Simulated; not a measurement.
# HfC, HSE06: a self-consistent calculation at fixed positions

Program: an electronic-structure code (development build), plane waves with its own PAW datasets. The cell is strained, with displaced atoms. It was generated, and needn't be a real material.

## Input

Lengths are in Å, energies in eV and positions fractional. Keys for the starting density, mixing and convergence are left out.

```yaml
crystal:
  lattice:
    - [-0.02894, 2.302222, 2.150626]
    - [2.414798, -0.079966, 2.201652]
    - [2.317186, 2.255636, 0.017646]
  atoms:
    - { symbol: Hf, position: [0.028922, 0.997264, 0.998112] }
    - { symbol: C, position: [0.463928, 0.490941, 0.518643] }
kpoints:
  mp_grid: { grid: [5, 4, 5], shift: [0, 0, 0] }
magnetization:
  spin_polarized: false
scf:
  occupations: { method: gaussian, width: 0.1568 }
hamiltonian:
  pseudopotentials: { kind: paw }
  xc: hse06
basis:
  ecutwfc: 420
```

## Result

The hybrid ran on the mesh above. Its free energy and density were then corrected to a 7×7×7 mesh, by adding the change that a PBE run showed between the two meshes.

- Free energy: -15974.0761 eV per cell, -7987.0380 eV per atom (its zero depends on the PAW datasets)
- Valence electrons: 30
- k-points at the start of the run: 51
- Spin: not polarised

Electrons near each atom are the smooth valence density's integral over a sphere (radii in Å: Hf 1.40, C 1.06). The spheres may overlap, only waves up to 11 Å⁻¹ are summed, and the values aren't ionic charges.

| Atom | Electrons |
|---|---|
| Hf 1 | 24.47 |
| C 2 | 4.06 |

Long-wave Fourier components of the smooth valence density, as its integral over the cell times exp(-iG·r), in electrons:

| h k l | d, Å | Re | Im |
|---|---|---|---|
| 0 1 0 | 2.722 | 14.0 | 0.15 |
| 1 0 0 | 2.640 | 13.6 | -3.37 |
| 1 1 1 | 2.604 | 13.5 | -2.75 |
| 0 0 1 | 2.578 | 13.6 | 0.43 |
| 0 1 1 | 2.377 | 16.4 | 0.30 |
| 1 0 1 | 2.316 | 15.7 | -2.18 |
| 1 1 0 | 2.166 | 14.4 | -1.68 |
| 1 -1 0 | 1.705 | 10.3 | -1.80 |
| 1 2 1 | 1.625 | 9.52 | -1.04 |
| 1 1 2 | 1.616 | 9.50 | -1.22 |
| 0 1 -1 | 1.593 | 9.23 | 0.18 |
| 1 0 -1 | 1.578 | 8.93 | -1.44 |
| 2 1 1 | 1.571 | 8.53 | -2.57 |
| 0 2 1 | 1.453 | 7.01 | 0.35 |

This state isn't known to be the ground state.
